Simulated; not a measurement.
# Zr2Se6, a composed functional: a self-consistent calculation at fixed positions

Program: an electronic-structure code (development build), plane waves with its own PAW datasets. The cell is a crystal's, with a point defect. It was generated, and needn't be a real material.

## Input

Lengths are in Å, energies in eV and positions fractional. Keys for the starting density, mixing and convergence are left out.

```yaml
crystal:
  lattice:
    - [5.469152, -0.007244, -0.051473]
    - [-0.005048, 3.872965, -0.015422]
    - [-1.336099, -0.036676, 9.699069]
  atoms:
    - { symbol: Zr, position: [0.87332, 0.67446, 0.177521] }
    - { symbol: Se, position: [0.07892, 0.303212, 0.819713] }
    - { symbol: Se, position: [0.46024, 0.749288, 0.167179] }
    - { symbol: Se, position: [0.531093, 0.236303, 0.821621] }
    - { symbol: Zr, position: [0.644703, 0.280092, 0.358291] }
    - { symbol: Se, position: [0.281535, 0.776721, 0.643195] }
    - { symbol: Se, position: [0.764714, 0.752975, 0.541222] }
    - { symbol: Se, position: [0.230691, 0.229677, 0.469941] }
kpoints:
  mp_grid: { grid: [4, 5, 2], shift: [0.5, 0.5, 0.0] }
magnetization:
  spin_polarized: false
scf:
  occupations: { method: methfessel_paxton, width: 0.0309 }
  lower_state_search: "off"
hamiltonian:
  pseudopotentials: { kind: paw }
  xc:
    exchange: { pbe: { weight: 1.0, kappa: 1.043, mu: 0.1453 } }
    correlation: pbe
basis:
  ecutwfc: 420
```

## Result

- Free energy: -40861.2361 eV per cell, -5107.6545 eV per atom (its zero depends on the PAW datasets)
- Energy extrapolated to zero smearing: -40861.2362 eV per cell
- Valence electrons: 120
- k-points at the start of the run: 20
- Spin: not polarised

Electrons near each atom are the smooth valence density's integral over a sphere (radii in Å: Zr 1.40, Se 1.40). The spheres may overlap, only waves up to 11 Å⁻¹ are summed, and the values aren't ionic charges.

| Atom | Electrons |
|---|---|
| Zr 1 | 10.12 |
| Se 2 | 14.79 |
| Se 3 | 15.29 |
| Se 4 | 14.80 |
| Zr 5 | 10.17 |
| Se 6 | 14.82 |
| Se 7 | 15.01 |
| Se 8 | 15.01 |

Long-wave Fourier components of the smooth valence density, as its integral over the cell times exp(-iG·r), in electrons:

| h k l | d, Å | Re | Im |
|---|---|---|---|
| 0 0 1 | 9.686 | -20.7 | 8.93 |
| 1 0 0 | 5.411 | -14.0 | -6.79 |
| 1 0 -1 | 5.048 | -18.7 | -3.68 |
| 0 0 2 | 4.843 | -9.84 | -3.74 |
| 1 0 1 | 4.455 | 12.9 | 10.1 |
| 1 0 -2 | 3.902 | 9.99 | -1.88 |
| 0 1 0 | 3.873 | -4.01 | -0.10 |
| 0 1 -1 | 3.606 | -21.8 | -6.80 |
| 0 1 1 | 3.586 | 12.4 | -1.44 |
| 1 0 2 | 3.373 | 4.61 | 4.50 |
| 0 0 3 | 3.229 | -41.5 | 0.01 |
| 1 -1 0 | 3.155 | 5.24 | 0.13 |
| 1 1 0 | 3.144 | -16.1 | -8.26 |
| 1 1 -1 | 3.074 | 13.9 | -0.19 |

This state isn't known to be the ground state.
